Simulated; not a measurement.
# Sc2Fe4, r2SCAN: a self-consistent calculation at fixed positions

Program: an electronic-structure code (development build), plane waves with its own PAW datasets. The cell matches entry 1523284 of the Crystallography Open Database, at 0.977 times its volume per atom.

## Input

Lengths are in Å, energies in eV and positions fractional. Keys for the starting density, mixing and convergence are left out.

```yaml
crystal:
  lattice:
    - [0.0, 3.492315, 3.492315]
    - [3.492315, 0.0, 3.492315]
    - [3.492315, 3.492315, 0.0]
  atoms:
    - { symbol: Sc, position: [0.0, 0.0, 0.0] }
    - { symbol: Sc, position: [0.25, 0.25, 0.25] }
    - { symbol: Fe, position: [0.625, 0.625, 0.625] }
    - { symbol: Fe, position: [0.125, 0.625, 0.625] }
    - { symbol: Fe, position: [0.625, 0.625, 0.125] }
    - { symbol: Fe, position: [0.625, 0.125, 0.625] }
kpoints:
  mp_grid: { grid: [5, 5, 5], shift: [0.0, 0.0, 0.0] }
magnetization:
  spin_polarized: false
scf:
  occupations: { method: methfessel_paxton, width: 0.0206 }
  lower_state_search: "off"
hamiltonian:
  pseudopotentials: { kind: paw }
  xc: r2scan
basis:
  ecutwfc: 500
```

## Result

- Free energy: -22222.9750 eV per cell, -3703.8292 eV per atom (its zero depends on the PAW datasets)
- Energy extrapolated to zero smearing: -22222.9744 eV per cell
- Valence electrons: 86
- k-points at the start of the run: 10
- Spin: not polarised

Electrons near each atom are the smooth valence density's integral over a sphere (radii in Å: Sc 1.40, Fe 1.40). The spheres may overlap, only waves up to 11 Å⁻¹ are summed, and the values aren't ionic charges.

| Atom | Electrons |
|---|---|
| Sc 1 | 9.61 |
| Sc 2 | 9.61 |
| Fe 3 | 15.99 |
| Fe 4 | 15.99 |
| Fe 5 | 15.99 |
| Fe 6 | 15.99 |

Long-wave Fourier components of the smooth valence density, as its integral over the cell times exp(-iG·r), in electrons:

| h k l | d, Å | Re | Im |
|---|---|---|---|
| 0 0 1 | 4.033 | -10.8 | 10.8 |
| 0 1 0 | 4.033 | -10.8 | 10.8 |
| 1 0 0 | 4.033 | -10.8 | 10.8 |
| 1 1 1 | 4.033 | -10.8 | -10.8 |
| 0 1 -1 | 2.469 | 10.4 | 0.00 |
| 1 0 -1 | 2.469 | 10.4 | 0.00 |
| 1 1 2 | 2.469 | 10.4 | 0.00 |
| 1 2 1 | 2.469 | 10.4 | 0.00 |
| 1 -1 0 | 2.469 | 10.4 | 0.00 |
| 2 1 1 | 2.469 | 10.4 | 0.00 |
| 1 1 -1 | 2.106 | 16.8 | -16.8 |
| 1 2 0 | 2.106 | 16.8 | 16.8 |
| 2 1 0 | 2.106 | 16.8 | 16.8 |
| 2 2 1 | 2.106 | 16.8 | -16.8 |

This state isn't known to be the ground state.
